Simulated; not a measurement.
# Cl6K2Pd, PBE with spin-orbit coupling: a self-consistent calculation at fixed positions

Program: an electronic-structure code (development build), plane waves with its own PAW datasets. The cell is a known structure type with other elements put in, at an estimated volume. It was generated, and needn't be a real material.

## Input

Lengths are in Å, energies in eV and positions fractional. Keys for the starting density, mixing and convergence are left out.

```yaml
crystal:
  lattice:
    - [0.0, 4.852401, 4.852401]
    - [4.852401, 0.0, 4.852401]
    - [4.852401, 4.852401, 0.0]
  atoms:
    - { symbol: Cl, position: [0.764, 0.236, 0.236] }
    - { symbol: Cl, position: [0.236, 0.764, 0.236] }
    - { symbol: Cl, position: [0.236, 0.764, 0.764] }
    - { symbol: Cl, position: [0.764, 0.236, 0.764] }
    - { symbol: Cl, position: [0.236, 0.236, 0.764] }
    - { symbol: Cl, position: [0.764, 0.764, 0.236] }
    - { symbol: K, position: [0.25, 0.25, 0.25] }
    - { symbol: K, position: [0.75, 0.75, 0.75] }
    - { symbol: Pd, position: [0.0, 0.0, 0.0] }
kpoints:
  mp_grid: { grid: [3, 3, 3], shift: [0.0, 0.0, 0.0] }
magnetization:
  noncollinear: true
  spin_orbit: true
scf:
  occupations: { method: fermi_dirac, width: 0.0298 }
hamiltonian:
  pseudopotentials: { kind: paw_fr }
  xc: pbe
basis:
  ecutwfc: 420
```

## Result

- Free energy: -16537.9326 eV per cell, -1837.5481 eV per atom (its zero depends on the PAW datasets)
- Energy extrapolated to zero smearing: -16537.9326 eV per cell
- Valence electrons: 78
- k-points at the start of the run: 4
- Spin: spinor wavefunctions, with every site's spin moment under 0.01 μB

Electrons near each atom are the smooth valence density's integral over a sphere (radii in Å: Cl 1.28, K 1.40, Pd 1.40). The spheres may overlap, only waves up to 11 Å⁻¹ are summed, and the values aren't ionic charges.

| Atom | Electrons |
|---|---|
| Cl 1 | 6.22 |
| Cl 2 | 6.22 |
| Cl 3 | 6.22 |
| Cl 4 | 6.22 |
| Cl 5 | 6.22 |
| Cl 6 | 6.22 |
| K 7 | 7.79 |
| K 8 | 7.79 |
| Pd 9 | 17.66 |

Long-wave Fourier components of the smooth valence density, as its integral over the cell times exp(-iG·r), in electrons:

| h k l | d, Å | Re | Im |
|---|---|---|---|
| 0 0 1 | 5.603 | 18.6 | 0.00 |
| 0 1 0 | 5.603 | 18.6 | 0.00 |
| 1 0 0 | 5.603 | 18.6 | 0.00 |
| 1 1 1 | 5.603 | 18.6 | 0.00 |
| 0 1 1 | 4.852 | 12.0 | 0.00 |
| 1 0 1 | 4.852 | 12.0 | 0.00 |
| 1 1 0 | 4.852 | 12.0 | 0.00 |
| 1 2 1 | 3.431 | 15.6 | 0.00 |
| 2 1 1 | 3.431 | 15.6 | 0.00 |
| 0 1 -1 | 3.431 | 15.6 | 0.00 |
| 1 0 -1 | 3.431 | 15.6 | 0.00 |
| 1 1 2 | 3.431 | 15.6 | 0.00 |
| 1 -1 0 | 3.431 | 15.6 | 0.00 |
| 1 1 -1 | 2.926 | 10.7 | 0.00 |

This state isn't known to be the ground state.
